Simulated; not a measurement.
# Co3B2Sc, PBE: a self-consistent calculation at fixed positions

Program: an electronic-structure code (development build), plane waves with its own PAW datasets. The cell is a known structure type with other elements put in, then strained and with its atoms displaced. It was generated, and needn't be a real material.

## Input

Lengths are in Å, energies in eV and positions fractional. Keys for the starting density, mixing and convergence are left out.

```yaml
crystal:
  lattice:
    - [2.313791, 4.075226, -0.027378]
    - [-2.38613, 4.116991, -0.107997]
    - [0.049972, -0.048447, 3.100593]
  atoms:
    - { symbol: Co, position: [0.501469, 0.501077, 0.480899] }
    - { symbol: Co, position: [0.510562, 0.987751, 0.510911] }
    - { symbol: Co, position: [0.979633, 0.507948, 0.489415] }
    - { symbol: B, position: [0.344461, 0.331538, 0.996712] }
    - { symbol: B, position: [0.653208, 0.684218, 0.010377] }
    - { symbol: Sc, position: [0.009561, 0.014518, 0.02085] }
kpoints:
  mp_grid: { grid: [5, 5, 6], shift: [0.5, 0.0, 0.5] }
magnetization:
  spin_polarized: false
scf:
  occupations: { method: fermi_dirac }
  lower_state_search: "off"
hamiltonian:
  pseudopotentials: { kind: paw }
  xc: pbe
basis:
  ecutwfc: 420
```

## Result

- Free energy: -17828.8727 eV per cell, -2971.4788 eV per atom (its zero depends on the PAW datasets)
- Energy extrapolated to zero smearing: -17828.8036 eV per cell
- Valence electrons: 68
- k-points at the start of the run: 75
- Spin: not polarised

Electrons near each atom are the smooth valence density's integral over a sphere (radii in Å: Co 1.39, B 1.15, Sc 1.40). The spheres may overlap, only waves up to 11 Å⁻¹ are summed, and the values aren't ionic charges.

| Atom | Electrons |
|---|---|
| Co 1 | 17.65 |
| Co 2 | 17.72 |
| Co 3 | 17.62 |
| B 4 | 3.08 |
| B 5 | 3.26 |
| Sc 6 | 9.72 |

Long-wave Fourier components of the smooth valence density, as its integral over the cell times exp(-iG·r), in electrons:

| h k l | d, Å | Re | Im |
|---|---|---|---|
| 0 1 0 | 4.105 | -8.23 | 1.29 |
| 1 1 0 | 4.094 | -8.37 | -2.64 |
| 1 0 0 | 4.045 | -8.73 | 2.42 |
| 0 0 1 | 3.098 | -29.0 | -2.47 |
| 0 1 -1 | 2.528 | 15.8 | -4.22 |
| 1 1 -1 | 2.509 | 15.9 | 2.50 |
| 1 0 1 | 2.475 | 15.5 | -3.43 |
| 1 0 -1 | 2.445 | 15.1 | -1.77 |
| 1 1 1 | 2.434 | 15.0 | -1.59 |
| 0 1 1 | 2.421 | 15.3 | 0.30 |
| 1 2 0 | 2.377 | -4.39 | -1.80 |
| 1 -1 0 | 2.349 | -4.04 | -0.15 |
| 2 1 0 | 2.343 | -4.20 | -3.67 |
| 0 2 0 | 2.052 | 32.5 | -0.29 |

This state isn't known to be the ground state.
